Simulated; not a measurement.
# Ba2WPdO6, r2SCANh: a self-consistent calculation at fixed positions

Program: an electronic-structure code (development build), plane waves with its own PAW datasets. The cell is a known structure type with other elements put in, at an estimated volume. It was generated, and needn't be a real material.

## Input

Lengths are in Å, energies in eV and positions fractional. Keys for the starting density, mixing and convergence are left out.

```yaml
crystal:
  lattice:
    - [0.0, 4.064912, 4.064912]
    - [4.064912, 0.0, 4.064912]
    - [4.064912, 4.064912, 0.0]
  atoms:
    - { symbol: Ba, position: [0.25, 0.25, 0.25] }
    - { symbol: Ba, position: [0.75, 0.75, 0.75] }
    - { symbol: W, position: [0.0, 0.0, 0.0] }
    - { symbol: Pd, position: [0.5, 0.5, 0.5] }
    - { symbol: O, position: [0.753, 0.247, 0.247] }
    - { symbol: O, position: [0.247, 0.753, 0.247] }
    - { symbol: O, position: [0.247, 0.753, 0.753] }
    - { symbol: O, position: [0.753, 0.247, 0.753] }
    - { symbol: O, position: [0.247, 0.247, 0.753] }
    - { symbol: O, position: [0.753, 0.753, 0.247] }
kpoints:
  mp_grid: { grid: [2, 2, 2], shift: [0, 0, 0] }
magnetization:
  spin_polarized: false
scf:
  occupations: { method: cold, width: 0.0102 }
hamiltonian:
  pseudopotentials: { kind: paw }
  xc: r2scanh
basis:
  ecutwfc: 500
```

## Result

The hybrid ran on the mesh above. Its free energy and density were then corrected to a 4×4×4 mesh, by adding the change that an r2SCAN run showed between the two meshes.

- Free energy: -32726.5425 eV per cell, -3272.6543 eV per atom (its zero depends on the PAW datasets)
- Valence electrons: 88
- k-points at the start of the run: 3
- Spin: not polarised

Electrons near each atom are the smooth valence density's integral over a sphere (radii in Å: Ba 1.40, W 1.40, Pd 1.40, O 0.95). The spheres may overlap, only waves up to 11 Å⁻¹ are summed, and the values aren't ionic charges.

| Atom | Electrons |
|---|---|
| Ba 1 | 7.39 |
| Ba 2 | 7.39 |
| W 3 | 12.79 |
| Pd 4 | 17.72 |
| O 5 | 5.74 |
| O 6 | 5.74 |
| O 7 | 5.74 |
| O 8 | 5.74 |
| O 9 | 5.74 |
| O 10 | 5.74 |

Long-wave Fourier components of the smooth valence density, as its integral over the cell times exp(-iG·r), in electrons:

| h k l | d, Å | Re | Im |
|---|---|---|---|
| 0 0 1 | 4.694 | -3.96 | 0.00 |
| 0 1 0 | 4.694 | -3.96 | 0.00 |
| 1 0 0 | 4.694 | -3.96 | 0.00 |
| 1 1 1 | 4.694 | -3.96 | 0.00 |
| 0 1 1 | 4.065 | 22.9 | 0.00 |
| 1 0 1 | 4.065 | 22.9 | 0.00 |
| 1 1 0 | 4.065 | 22.9 | 0.00 |
| 0 1 -1 | 2.874 | 15.4 | 0.00 |
| 1 0 -1 | 2.874 | 15.4 | 0.00 |
| 1 1 2 | 2.874 | 15.4 | 0.00 |
| 1 2 1 | 2.874 | 15.4 | 0.00 |
| 1 -1 0 | 2.874 | 15.4 | 0.00 |
| 2 1 1 | 2.874 | 15.4 | 0.00 |
| 0 1 2 | 2.451 | -4.32 | 0.00 |

This state isn't known to be the ground state.
